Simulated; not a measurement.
# Y3Ga3Mg3, r2SCAN: a self-consistent calculation at fixed positions

Program: an electronic-structure code (development build), plane waves with its own PAW datasets. The cell is disordered. It was generated, and needn't be a real material.

## Input

Lengths are in Å, energies in eV and positions fractional. Keys for the starting density, mixing and convergence are left out.

```yaml
crystal:
  lattice:
    - [6.378868, 0.913997, 0.38203]
    - [-0.519647, 7.143515, 0.611954]
    - [0.325679, -0.357806, 4.692224]
  atoms:
    - { symbol: "Y", position: [0.498845, 0.948128, 0.390712] }
    - { symbol: "Y", position: [0.164304, 0.861429, 0.951862] }
    - { symbol: "Y", position: [0.626897, 0.610343, 0.846962] }
    - { symbol: Ga, position: [0.949912, 0.557058, 0.237929] }
    - { symbol: Ga, position: [0.915579, 0.862124, 0.499816] }
    - { symbol: Ga, position: [0.286154, 0.396772, 0.676071] }
    - { symbol: Mg, position: [0.644565, 0.338518, 0.345535] }
    - { symbol: Mg, position: [0.942244, 0.21226, 0.694568] }
    - { symbol: Mg, position: [0.200041, 0.252634, 0.189091] }
kpoints:
  mp_grid: { grid: [3, 3, 4], shift: [0.5, 0.0, 0.5] }
magnetization:
  spin_polarized: false
scf:
  occupations: { method: fermi_dirac }
  lower_state_search: "off"
hamiltonian:
  pseudopotentials: { kind: paw }
  xc: r2scan
basis:
  ecutwfc: 500
```

## Result

- Free energy: -28727.6871 eV per cell, -3191.9652 eV per atom (its zero depends on the PAW datasets)
- Energy extrapolated to zero smearing: -28727.5796 eV per cell
- Valence electrons: 102
- k-points at the start of the run: 18
- Spin: not polarised

Electrons near each atom are the smooth valence density's integral over a sphere (radii in Å: Y 1.40, Ga 1.40, Mg 1.40). The spheres may overlap, only waves up to 11 Å⁻¹ are summed, and the values aren't ionic charges.

| Atom | Electrons |
|---|---|
| Y 1 | 8.88 |
| Y 2 | 8.94 |
| Y 3 | 8.89 |
| Ga 4 | 12.12 |
| Ga 5 | 12.22 |
| Ga 6 | 12.01 |
| Mg 7 | 9.10 |
| Mg 8 | 9.00 |
| Mg 9 | 9.16 |

Long-wave Fourier components of the smooth valence density, as the integral over the cell of the density times exp(-iG·r), in electrons:

| h k l | d, Å | Re | Im |
|---|---|---|---|
| 0 1 0 | 7.168 | -8.22 | -3.63 |
| 1 0 0 | 6.394 | 13.8 | -1.50 |
| 1 1 0 | 4.958 | -7.69 | 1.30 |
| 0 0 1 | 4.685 | -13.8 | -4.18 |
| 1 -1 0 | 4.605 | 12.1 | -5.92 |
| 1 0 1 | 4.008 | 5.31 | -12.5 |
| 0 1 -1 | 3.930 | -5.60 | 3.80 |
| 0 1 1 | 3.914 | -5.96 | 4.99 |
| 1 0 -1 | 3.585 | -5.69 | -8.22 |
| 0 2 0 | 3.584 | -4.20 | 20.4 |
| 1 1 1 | 3.564 | 2.32 | 0.80 |
| 1 -1 1 | 3.436 | -21.8 | 11.9 |
| 1 1 -1 | 3.266 | 0.15 | -30.9 |
| 1 2 0 | 3.231 | 3.91 | -0.96 |

This state isn't known to be the ground state.
